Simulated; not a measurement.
# CrO3Ca, PBE: a self-consistent calculation at fixed positions

Program: an electronic-structure code (development build), plane waves with its own PAW datasets. The cell is a known structure type with other elements put in, at an estimated volume. It was generated, and needn't be a real material.

## Input

Lengths are in Å, energies in eV and positions fractional. Keys for the starting density, mixing and convergence are left out.

```yaml
crystal:
  lattice:
    - [3.84514917, 0.0, 0.0]
    - [0.0, 3.84514917, 0.0]
    - [0.0, 0.0, 3.84514917]
  atoms:
    - { symbol: Cr, position: [0.0, 0.0, 0.0], spin: -0.64 }
    - { symbol: O, position: [0.5, 0.0, 0.0], spin: 0.6 }
    - { symbol: O, position: [0.0, 0.5, 0.0], spin: 0.6 }
    - { symbol: O, position: [0.0, 0.0, 0.5], spin: 0.6 }
    - { symbol: Ca, position: [0.5, 0.5, 0.5], spin: 0.6 }
kpoints:
  mp_grid: { grid: [5, 5, 5], shift: [0.0, 0.0, 0.0] }
magnetization:
  spin_polarized: true
scf:
  occupations: { method: gaussian, width: 0.0131 }
hamiltonian:
  pseudopotentials: { kind: paw }
  xc: pbe
basis:
  ecutwfc: 420
```

## Result

- Free energy: -6901.0779 eV per cell, -1380.2156 eV per atom (its zero depends on the PAW datasets)
- Valence electrons: 42
- Spin: collinear
- Total spin moment of the cell: about -2.0 μB

Electrons near each atom are the smooth valence density's integral over a sphere (radii in Å: Cr 1.40, O 0.95, Ca 1.40). The spheres may overlap, only waves up to 11 Å⁻¹ are summed, and the values aren't ionic charges. The spin moments are the program's own, from other spheres that don't overlap.

| Atom | Electrons | Spin moment, μB |
|---|---|---|
| Cr 1 | 14.53 | -1.59 |
| O 2 | 5.70 | -0.02 |
| O 3 | 5.70 | -0.02 |
| O 4 | 5.70 | -0.02 |
| Ca 5 | 8.34 | -0.01 |

Long-wave Fourier components of the smooth valence density, as the integral over the cell of the density times exp(-iG·r), in electrons:

| h k l | d, Å | Re | Im |
|---|---|---|---|
| 0 0 1 | 3.845 | 8.94 | 0.00 |
| 0 1 0 | 3.845 | 8.94 | 0.00 |
| 1 0 0 | 3.845 | 8.94 | 0.00 |
| 0 1 1 | 2.719 | 9.51 | 0.00 |
| 0 1 -1 | 2.719 | 9.51 | 0.00 |
| 1 0 1 | 2.719 | 9.51 | 0.00 |
| 1 0 -1 | 2.719 | 9.51 | 0.00 |
| 1 1 0 | 2.719 | 9.51 | 0.00 |
| 1 -1 0 | 2.719 | 9.51 | 0.00 |
| 1 1 1 | 2.220 | -7.20 | 0.00 |
| 1 1 -1 | 2.220 | -7.20 | 0.00 |
| 1 -1 1 | 2.220 | -7.20 | 0.00 |
| 1 -1 -1 | 2.220 | -7.20 | 0.00 |
| 0 0 2 | 1.923 | 18.1 | 0.00 |

This state isn't known to be the ground state.
